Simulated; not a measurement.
# Bi4Lu2Au2, r2SCAN: a self-consistent calculation at fixed positions

Program: an electronic-structure code (development build), plane waves with its own PAW datasets. The cell is a known structure type with other elements put in, at an estimated volume, with no exact symmetry. It was generated, and needn't be a real material.

## Input

Lengths are in Å, energies in eV and positions fractional. Keys for the starting density, mixing and convergence are left out.

```yaml
crystal:
  lattice:
    - [4.53306182, -0.00560226, 0.01302316]
    - [-0.00560226, 4.43531393, -0.01133761]
    - [0.02796353, -0.0243435, 9.73451635]
  atoms:
    - { symbol: Bi, position: [0.220011, 0.215029, 0.793472] }
    - { symbol: Bi, position: [0.789502, 0.752529, 0.160409] }
    - { symbol: Lu, position: [0.748634, 0.733117, 0.767735] }
    - { symbol: Lu, position: [0.21461, 0.283487, 0.236826] }
    - { symbol: Bi, position: [0.726288, 0.258073, 0.495276] }
    - { symbol: Bi, position: [0.223032, 0.690812, 0.510349] }
    - { symbol: Au, position: [0.733785, 0.193909, 0.028889] }
    - { symbol: Au, position: [0.184734, 0.709177, 0.984168] }
kpoints:
  mp_grid: { grid: [4, 4, 2], shift: [0.0, 0.0, 0.5] }
magnetization:
  spin_polarized: false
scf:
  occupations: { method: fermi_dirac }
  lower_state_search: "off"
hamiltonian:
  pseudopotentials: { kind: paw }
  xc: r2scan
basis:
  ecutwfc: 500
```

## Result

- Free energy: -105459.4863 eV per cell, -13182.4358 eV per atom (its zero depends on the PAW datasets)
- Energy extrapolated to zero smearing: -105459.4401 eV per cell
- Valence electrons: 148
- k-points at the start of the run: 16
- Spin: not polarised

Electrons near each atom are the smooth valence density's integral over a sphere (radii in Å: Bi 1.40, Lu 1.40, Au 1.40). The spheres may overlap, only waves up to 11 Å⁻¹ are summed, and the values aren't ionic charges.

| Atom | Electrons |
|---|---|
| Bi 1 | 13.00 |
| Bi 2 | 13.34 |
| Lu 3 | 22.81 |
| Lu 4 | 22.81 |
| Bi 5 | 12.94 |
| Bi 6 | 12.95 |
| Au 7 | 18.16 |
| Au 8 | 18.10 |

Long-wave Fourier components of the smooth valence density, as its integral over the cell times exp(-iG·r), in electrons:

| h k l | d, Å | Re | Im |
|---|---|---|---|
| 0 0 1 | 9.734 | 23.7 | 0.60 |
| 0 0 2 | 4.867 | -3.34 | -6.44 |
| 1 0 0 | 4.533 | 13.9 | 1.60 |
| 0 1 0 | 4.435 | -7.03 | 0.30 |
| 1 0 1 | 4.118 | -9.48 | 0.27 |
| 1 0 -1 | 4.100 | 22.2 | 7.91 |
| 0 1 -1 | 4.044 | 30.8 | 1.99 |
| 0 1 1 | 4.028 | -19.6 | 7.22 |
| 1 0 2 | 3.327 | 8.21 | 3.33 |
| 1 0 -2 | 3.308 | -12.6 | 4.43 |
| 0 1 -2 | 3.287 | 1.10 | 4.38 |
| 0 1 2 | 3.270 | 1.51 | 2.91 |
| 0 0 3 | 3.245 | -19.3 | -8.39 |
| 1 -1 0 | 3.174 | 9.53 | 4.71 |

This state isn't known to be the ground state.
